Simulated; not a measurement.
# LaO6N3, a composed functional: a self-consistent calculation at fixed positions

Program: an electronic-structure code (development build), plane waves with its own PAW datasets. The cell matches entry 2203238 of the Crystallography Open Database, at 1.046 times its volume per atom.

## Input

Lengths are in Å, energies in eV and positions fractional. Keys for the starting density, mixing and convergence are left out.

```yaml
crystal:
  lattice:
    - [5.390721, 3.112334, 1.385543]
    - [-5.390721, 3.112334, 1.385543]
    - [0.0, -6.224667, 1.385543]
  atoms:
    - { symbol: La, position: [0.2723, 0.2723, 0.2723] }
    - { symbol: O, position: [0.5591, 0.15312, 0.15308] }
    - { symbol: O, position: [0.15308, 0.5591, 0.15312] }
    - { symbol: O, position: [0.15312, 0.15308, 0.5591] }
    - { symbol: O, position: [0.6049, 0.86067, 0.86063] }
    - { symbol: O, position: [0.86063, 0.6049, 0.86067] }
    - { symbol: O, position: [0.86067, 0.86063, 0.6049] }
    - { symbol: "N", position: [0.4255, 0.88584, 0.88586] }
    - { symbol: "N", position: [0.88586, 0.4255, 0.88584] }
    - { symbol: "N", position: [0.88584, 0.88586, 0.4255] }
kpoints:
  mp_grid: { grid: [5, 5, 5], shift: [0.0, 0.0, 0.0] }
magnetization:
  spin_polarized: false
scf:
  occupations: { method: methfessel_paxton, width: 0.0126 }
  lower_state_search: "off"
hamiltonian:
  pseudopotentials: { kind: paw }
  xc: { exchange: r2scan, correlation: pbe }
basis:
  ecutwfc: 500
```

## Result

- Free energy: -10823.7736 eV per cell, -1082.3774 eV per atom (its zero depends on the PAW datasets)
- Energy extrapolated to zero smearing: -10823.7736 eV per cell
- Valence electrons: 62
- k-points at the start of the run: 23
- Spin: not polarised

Electrons near each atom are the smooth valence density's integral over a sphere (radii in Å: La 1.40, O 0.95, N 1.02). The spheres may overlap, only waves up to 11 Å⁻¹ are summed, and the values aren't ionic charges.

| Atom | Electrons |
|---|---|
| La 1 | 8.02 |
| O 2 | 6.00 |
| O 3 | 6.00 |
| O 4 | 6.00 |
| O 5 | 5.96 |
| O 6 | 5.96 |
| O 7 | 5.96 |
| N 8 | 5.89 |
| N 9 | 5.89 |
| N 10 | 5.89 |

Long-wave Fourier components of the smooth valence density, as its integral over the cell times exp(-iG·r), in electrons:

| h k l | d, Å | Re | Im |
|---|---|---|---|
| 0 1 -1 | 5.391 | 4.93 | 0.00 |
| 1 0 -1 | 5.391 | 4.93 | 0.00 |
| 1 -1 0 | 5.391 | 4.93 | 0.00 |
| 0 0 1 | 3.797 | 4.83 | 2.13 |
| 0 1 0 | 3.797 | 4.83 | 2.13 |
| 1 0 0 | 3.797 | 4.83 | 2.13 |
| 1 1 -2 | 3.112 | -9.82 | 2.97 |
| 1 -2 1 | 3.112 | -9.82 | 2.97 |
| 2 -1 -1 | 3.112 | -9.82 | -2.97 |
| 1 1 -1 | 3.104 | -19.7 | 0.26 |
| 1 -1 1 | 3.104 | -19.7 | 0.26 |
| 1 -1 -1 | 3.104 | -19.7 | -0.26 |
| 0 2 -2 | 2.695 | 14.3 | -0.01 |
| 2 0 -2 | 2.695 | 14.3 | 0.01 |

This state isn't known to be the ground state.
